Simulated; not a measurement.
# Cu2O4Ga2, r2SCAN: a self-consistent calculation at fixed positions

Program: an electronic-structure code (development build), plane waves with its own PAW datasets. The cell is a slab in vacuum. It was generated, and needn't be a real material.

## Input

Lengths are in Å, energies in eV and positions fractional. Keys for the starting density, mixing and convergence are left out.

```yaml
crystal:
  lattice:
    - [2.978606, 0.0, 0.0]
    - [1.433286, 2.67251, 0.0]
    - [0.0, 0.0, 19.089]
  atoms:
    - { symbol: Cu, position: [0.324843, 0.335172, 0.334467], spin: 1.0 }
    - { symbol: Cu, position: [0.675031, 0.689823, 0.046041], spin: -1.0 }
    - { symbol: O, position: [0.290406, 0.304127, 0.24255] }
    - { symbol: O, position: [0.54557, 0.714232, 0.516135] }
    - { symbol: O, position: [0.20876, 0.385641, 0.422462] }
    - { symbol: O, position: [0.53595, 0.723424, 0.139779] }
    - { symbol: Ga, position: [0.978617, 0.011218, 0.187348] }
    - { symbol: Ga, position: [0.919198, 0.070626, 0.463614] }
kpoints:
  mp_grid: { grid: [7, 7, 1], shift: [0.5, 0.5, 0.0] }
magnetization:
  spin_polarized: true
scf:
  occupations: { method: fermi_dirac }
hamiltonian:
  pseudopotentials: { kind: paw }
  xc: r2scan
basis:
  ecutwfc: 500
```

## Result

- Free energy: -23114.4106 eV per cell, -2889.3013 eV per atom (its zero depends on the PAW datasets)
- Energy extrapolated to zero smearing: -23114.3690 eV per cell
- Valence electrons: 88
- k-points at the start of the run: 25
- Spin: collinear
- Total spin moment of the cell: about 0.5 μB

Electrons near each atom are the smooth valence density's integral over a sphere (radii in Å: Cu 1.40, O 0.95, Ga 1.40). The spheres may overlap, only waves up to 11 Å⁻¹ are summed, and the values aren't ionic charges. The spin moments are the program's own, from other spheres that don't overlap.

| Atom | Electrons | Spin moment, μB |
|---|---|---|
| Cu 1 | 19.62 | 0.06 |
| Cu 2 | 18.50 | 0.00 |
| O 3 | 5.83 | 0.00 |
| O 4 | 5.64 | 0.33 |
| O 5 | 5.97 | 0.05 |
| O 6 | 5.89 | 0.00 |
| Ga 7 | 13.15 | 0.00 |
| Ga 8 | 13.28 | 0.00 |

Long-wave Fourier components of the smooth valence density, as its integral over the cell times exp(-iG·r), in electrons:

| h k l | d, Å | Re | Im |
|---|---|---|---|
| 0 0 1 | 19.089 | -6.21 | -49.1 |
| 0 0 2 | 9.544 | 10.9 | -0.01 |
| 0 0 3 | 6.363 | -2.38 | -17.8 |
| 0 0 4 | 4.772 | 7.76 | -4.63 |
| 0 0 5 | 3.818 | -1.40 | -7.96 |
| 0 0 6 | 3.182 | 18.1 | -11.8 |
| 0 0 7 | 2.727 | -13.0 | -32.4 |
| 0 1 0 | 2.672 | -2.14 | -1.80 |
| 0 1 1 | 2.647 | -12.6 | 23.5 |
| 0 1 -1 | 2.647 | 7.95 | 21.0 |
| 1 0 0 | 2.625 | -4.65 | -0.70 |
| 1 0 1 | 2.600 | -16.6 | 17.9 |
| 1 0 -1 | 2.600 | 3.79 | 15.9 |
| 1 1 0 | 2.579 | -6.79 | -1.20 |

This state isn't known to be the ground state.
